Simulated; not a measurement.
# CoN2O2S2, r2SCAN: a self-consistent calculation at fixed positions

Program: an electronic-structure code (development build), plane waves with its own PAW datasets. The cell is a known structure type with other elements put in, at an estimated volume. It was generated, and needn't be a real material.

## Input

Lengths are in Å, energies in eV and positions fractional. Keys for the starting density, mixing and convergence are left out.

```yaml
crystal:
  lattice:
    - [0.0, 3.88013095, 0.0]
    - [5.41533296, -1.94006497, 0.0]
    - [1.64468788, 0.0, -5.99225518]
  atoms:
    - { symbol: Co, position: [0.0, 0.0, 0.0], spin: 3.0 }
    - { symbol: "N", position: [0.8555, 0.711, 0.8277] }
    - { symbol: "N", position: [0.1445, 0.289, 0.1723] }
    - { symbol: O, position: [0.7535, 0.507, 0.7722] }
    - { symbol: O, position: [0.2465, 0.493, 0.2278] }
    - { symbol: S, position: [0.6257, 0.2514, 0.7279] }
    - { symbol: S, position: [0.3743, 0.7486, 0.2721] }
kpoints:
  mp_grid: { grid: [5, 4, 3], shift: [0.5, 0.5, 0.5] }
magnetization:
  spin_polarized: true
scf:
  occupations: { method: fermi_dirac, width: 0.0198 }
hamiltonian:
  pseudopotentials: { kind: paw }
  xc: r2scan
basis:
  ecutwfc: 500
```

## Result

- Free energy: -8836.4470 eV per cell, -1262.3496 eV per atom (its zero depends on the PAW datasets)
- Energy extrapolated to zero smearing: -8836.4470 eV per cell
- Valence electrons: 51
- k-points at the start of the run: 30
- Spin: collinear
- Total spin moment of the cell: about -1.0 μB

Electrons near each atom are the smooth valence density's integral over a sphere (radii in Å: Co 1.39, N 1.02, O 0.95, S 1.32). The spheres may overlap, only waves up to 11 Å⁻¹ are summed, and the values aren't ionic charges. The spin moments are the program's own, from other spheres that don't overlap.

| Atom | Electrons | Spin moment, μB |
|---|---|---|
| Co 1 | 16.05 | 2.11 |
| N 2 | 5.27 | -0.44 |
| N 3 | 5.27 | -0.44 |
| O 4 | 6.28 | -0.27 |
| O 5 | 6.28 | -0.27 |
| S 6 | 6.29 | -0.01 |
| S 7 | 6.29 | -0.01 |

Long-wave Fourier components of the smooth valence density, as its integral over the cell times exp(-iG·r), in electrons:

| h k l | d, Å | Re | Im |
|---|---|---|---|
| 0 0 1 | 5.992 | 19.8 | 0.00 |
| 0 1 0 | 5.222 | 2.47 | 0.00 |
| 0 1 1 | 4.583 | 13.0 | 0.00 |
| 1 0 0 | 3.637 | 13.8 | 0.00 |
| 1 -1 0 | 3.637 | 13.8 | 0.00 |
| 0 1 -1 | 3.504 | 11.7 | 0.00 |
| 1 0 1 | 3.245 | -2.05 | 0.00 |
| 1 -1 -1 | 3.245 | -2.05 | 0.00 |
| 0 0 2 | 2.996 | -3.94 | 0.00 |
| 1 0 -1 | 2.990 | 31.1 | 0.00 |
| 1 -1 1 | 2.990 | 31.1 | 0.00 |
| 0 1 2 | 2.959 | 14.7 | 0.00 |
| 0 2 1 | 2.666 | 14.0 | 0.00 |
| 0 2 0 | 2.611 | 9.83 | 0.00 |

This state isn't known to be the ground state.
